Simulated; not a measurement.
# As2Ni2La2, r2SCAN with spin-orbit coupling: a self-consistent calculation at fixed positions

Program: an electronic-structure code (development build), plane waves with its own PAW datasets. The cell is a known structure type with other elements put in, then strained and with its atoms displaced. It was generated, and needn't be a real material.

## Input

Lengths are in Å, energies in eV and positions fractional. Keys for the starting density, mixing and convergence are left out.

```yaml
crystal:
  lattice:
    - [0.039134, 4.221624, 0.032829]
    - [4.230215, 0.039134, -0.003424]
    - [2.140787, 2.071769, -7.340842]
  atoms:
    - { symbol: As, position: [0.993118, 0.949319, 0.005442] }
    - { symbol: As, position: [0.793432, 0.249253, 0.507857] }
    - { symbol: Ni, position: [0.156834, 0.190421, 0.660535] }
    - { symbol: Ni, position: [0.903672, 0.433042, 0.14709] }
    - { symbol: La, position: [0.562048, 0.550894, 0.820613] }
    - { symbol: La, position: [0.32629, 0.884571, 0.327044] }
kpoints:
  mp_grid: { grid: [5, 5, 3], shift: [0.5, 0.5, 0.0] }
magnetization:
  noncollinear: true
  spin_orbit: true
scf:
  occupations: { method: cold, width: 0.1026 }
hamiltonian:
  pseudopotentials: { kind: paw_fr }
  xc: r2scan
basis:
  ecutwfc: 500
```

## Result

- Free energy: -33918.1669 eV per cell, -5653.0278 eV per atom (its zero depends on the PAW datasets)
- Energy extrapolated to zero smearing: -33918.1683 eV per cell
- Valence electrons: 88
- k-points at the start of the run: 38
- Spin: spinor wavefunctions, with every site's spin moment under 0.01 μB

Electrons near each atom are the smooth valence density's integral over a sphere (radii in Å: As 1.40, Ni 1.38, La 1.40). The spheres may overlap, only waves up to 11 Å⁻¹ are summed, and the values aren't ionic charges.

| Atom | Electrons |
|---|---|
| As 1 | 14.40 |
| As 2 | 14.41 |
| Ni 3 | 17.84 |
| Ni 4 | 17.81 |
| La 5 | 8.18 |
| La 6 | 8.16 |

Long-wave Fourier components of the smooth valence density, as the integral over the cell of the density times exp(-iG·r), in electrons:

| h k l | d, Å | Re | Im |
|---|---|---|---|
| 0 0 1 | 7.355 | 0.88 | 1.20 |
| 1 0 0 | 4.074 | 28.0 | 4.93 |
| 0 1 1 | 4.067 | 4.94 | 24.9 |
| 0 1 0 | 4.063 | 1.79 | -22.9 |
| 1 0 1 | 4.040 | 21.1 | -1.17 |
| 0 0 2 | 3.677 | 5.82 | -21.1 |
| 1 0 -1 | 3.224 | -1.15 | 8.78 |
| 0 1 2 | 3.206 | -9.58 | 4.06 |
| 0 1 -1 | 3.200 | -12.4 | 9.07 |
| 1 0 2 | 3.174 | 10.5 | -9.38 |
| 1 1 1 | 3.016 | -0.23 | 6.92 |
| 1 -1 0 | 2.960 | 0.19 | -1.27 |
| 1 1 0 | 2.800 | 7.36 | -27.0 |
| 1 1 2 | 2.781 | 5.04 | 26.5 |

This state isn't known to be the ground state.
